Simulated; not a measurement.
# Ca2Sb2Cu2, PBE with spin-orbit coupling: a self-consistent calculation at fixed positions

Program: an electronic-structure code (development build), plane waves with its own PAW datasets. The cell is strained, with displaced atoms. It was generated, and needn't be a real material.

## Input

Lengths are in Å, energies in eV and positions fractional. Keys for the starting density, mixing and convergence are left out.

```yaml
crystal:
  lattice:
    - [4.407637, -0.026263, 0.011283]
    - [-2.226563, 3.824947, -0.000835]
    - [0.02065, 0.010157, 7.935746]
  atoms:
    - { symbol: Ca, position: [0.956585, 0.933816, 0.990973] }
    - { symbol: Ca, position: [0.930097, 0.938563, 0.515039] }
    - { symbol: Sb, position: [0.31297, 0.668615, 0.751029] }
    - { symbol: Sb, position: [0.698242, 0.339376, 0.246156] }
    - { symbol: Cu, position: [0.333336, 0.664529, 0.25825], spin: 1, spin_axis: [0.0026, 0.00128, 1.0] }
    - { symbol: Cu, position: [0.667855, 0.282603, 0.74912], spin: 1, spin_axis: [0.0026, 0.00128, 1.0] }
kpoints:
  mp_grid: { grid: [5, 5, 3], shift: [0.5, 0.5, 0.0] }
magnetization:
  noncollinear: true
  spin_orbit: true
scf:
  occupations: { method: fermi_dirac }
hamiltonian:
  pseudopotentials: { kind: paw_fr }
  xc: pbe
basis:
  ecutwfc: 420
```

## Result

- Free energy: -29861.9964 eV per cell, -4976.9994 eV per atom (its zero depends on the PAW datasets)
- Energy extrapolated to zero smearing: -29861.9866 eV per cell
- Valence electrons: 88
- k-points at the start of the run: 75
- Spin: spinor wavefunctions, with every site's spin moment under 0.01 μB

Electrons near each atom are the smooth valence density's integral over a sphere (radii in Å: Ca 1.40, Sb 1.40, Cu 1.40). The spheres may overlap, only waves up to 11 Å⁻¹ are summed, and the values aren't ionic charges.

| Atom | Electrons |
|---|---|
| Ca 1 | 8.49 |
| Ca 2 | 8.48 |
| Sb 3 | 13.43 |
| Sb 4 | 13.36 |
| Cu 5 | 18.64 |
| Cu 6 | 18.73 |

Long-wave Fourier components of the smooth valence density, as the integral over the cell of the density times exp(-iG·r), in electrons:

| h k l | d, Å | Re | Im |
|---|---|---|---|
| 0 0 1 | 7.936 | -0.60 | 1.35 |
| 0 0 2 | 3.968 | -40.4 | 0.59 |
| 1 -1 0 | 3.835 | -19.9 | 2.96 |
| 0 1 0 | 3.812 | -10.0 | 3.62 |
| 1 0 0 | 3.796 | -10.9 | 4.98 |
| 1 -1 1 | 3.458 | 8.32 | -4.99 |
| 1 -1 -1 | 3.449 | -7.88 | 0.97 |
| 0 1 1 | 3.439 | 11.1 | 5.48 |
| 0 1 -1 | 3.432 | -10.7 | -6.62 |
| 1 0 1 | 3.432 | -7.81 | 0.12 |
| 1 0 -1 | 3.417 | 9.26 | -0.48 |
| 1 -1 2 | 2.762 | 36.2 | -4.31 |
| 1 -1 -2 | 2.753 | 39.4 | -2.70 |
| 0 1 2 | 2.752 | 26.1 | 4.59 |

This state isn't known to be the ground state.
